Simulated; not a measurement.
# Mn2Sn2Li2, a composed functional: a self-consistent calculation at fixed positions

Program: an electronic-structure code (development build), plane waves with its own PAW datasets. The cell is a known structure type with other elements put in, at an estimated volume. It was generated, and needn't be a real material.

## Input

Lengths are in Å, energies in eV and positions fractional. Keys for the starting density, mixing and convergence are left out.

```yaml
crystal:
  lattice:
    - [4.451354, 0.0, 0.0]
    - [0.0, 4.451354, 0.0]
    - [0.0, 0.0, 6.415852]
  atoms:
    - { symbol: Mn, position: [0.0, 0.0, 0.0] }
    - { symbol: Mn, position: [0.5, 0.5, 0.0] }
    - { symbol: Sn, position: [0.0, 0.5, 0.7638] }
    - { symbol: Sn, position: [0.5, 0.0, 0.2362] }
    - { symbol: Li, position: [0.0, 0.0, 0.5] }
    - { symbol: Li, position: [0.5, 0.5, 0.5] }
kpoints:
  mp_grid: { grid: [4, 4, 3], shift: [0.0, 0.0, 0.0] }
magnetization:
  spin_polarized: false
scf:
  occupations: { method: fermi_dirac }
  lower_state_search: "off"
hamiltonian:
  pseudopotentials: { kind: paw }
  xc: { exchange: pbe, correlation: vwn5 }
basis:
  ecutwfc: 420
```

## Result

- Free energy: -20427.0985 eV per cell, -3404.5164 eV per atom (its zero depends on the PAW datasets)
- Energy extrapolated to zero smearing: -20426.8861 eV per cell
- Valence electrons: 64
- k-points at the start of the run: 12
- Spin: not polarised

Electrons near each atom are the smooth valence density's integral over a sphere (radii in Å: Mn 1.40, Sn 1.40, Li 1.40). The spheres may overlap, only waves up to 11 Å⁻¹ are summed, and the values aren't ionic charges.

| Atom | Electrons |
|---|---|
| Mn 1 | 14.25 |
| Mn 2 | 14.25 |
| Sn 3 | 12.47 |
| Sn 4 | 12.47 |
| Li 5 | 2.66 |
| Li 6 | 2.66 |

Long-wave Fourier components of the smooth valence density, as its integral over the cell times exp(-iG·r), in electrons:

| h k l | d, Å | Re | Im |
|---|---|---|---|
| 0 0 1 | 6.416 | 24.4 | 0.00 |
| 0 1 1 | 3.657 | 0.00 | -19.0 |
| 0 1 -1 | 3.657 | 0.00 | 19.0 |
| 1 0 1 | 3.657 | 0.00 | 19.0 |
| 1 0 -1 | 3.657 | 0.00 | -19.0 |
| 0 0 2 | 3.208 | 8.32 | 0.00 |
| 1 1 0 | 3.148 | 8.09 | 0.00 |
| 1 -1 0 | 3.148 | 8.09 | 0.00 |
| 1 1 1 | 2.826 | 15.2 | 0.00 |
| 1 1 -1 | 2.826 | 15.2 | 0.00 |
| 1 -1 1 | 2.826 | 15.2 | 0.00 |
| 1 -1 -1 | 2.826 | 15.2 | 0.00 |
| 0 1 2 | 2.603 | 0.00 | -2.44 |
| 0 1 -2 | 2.603 | 0.00 | 2.44 |

This state isn't known to be the ground state.
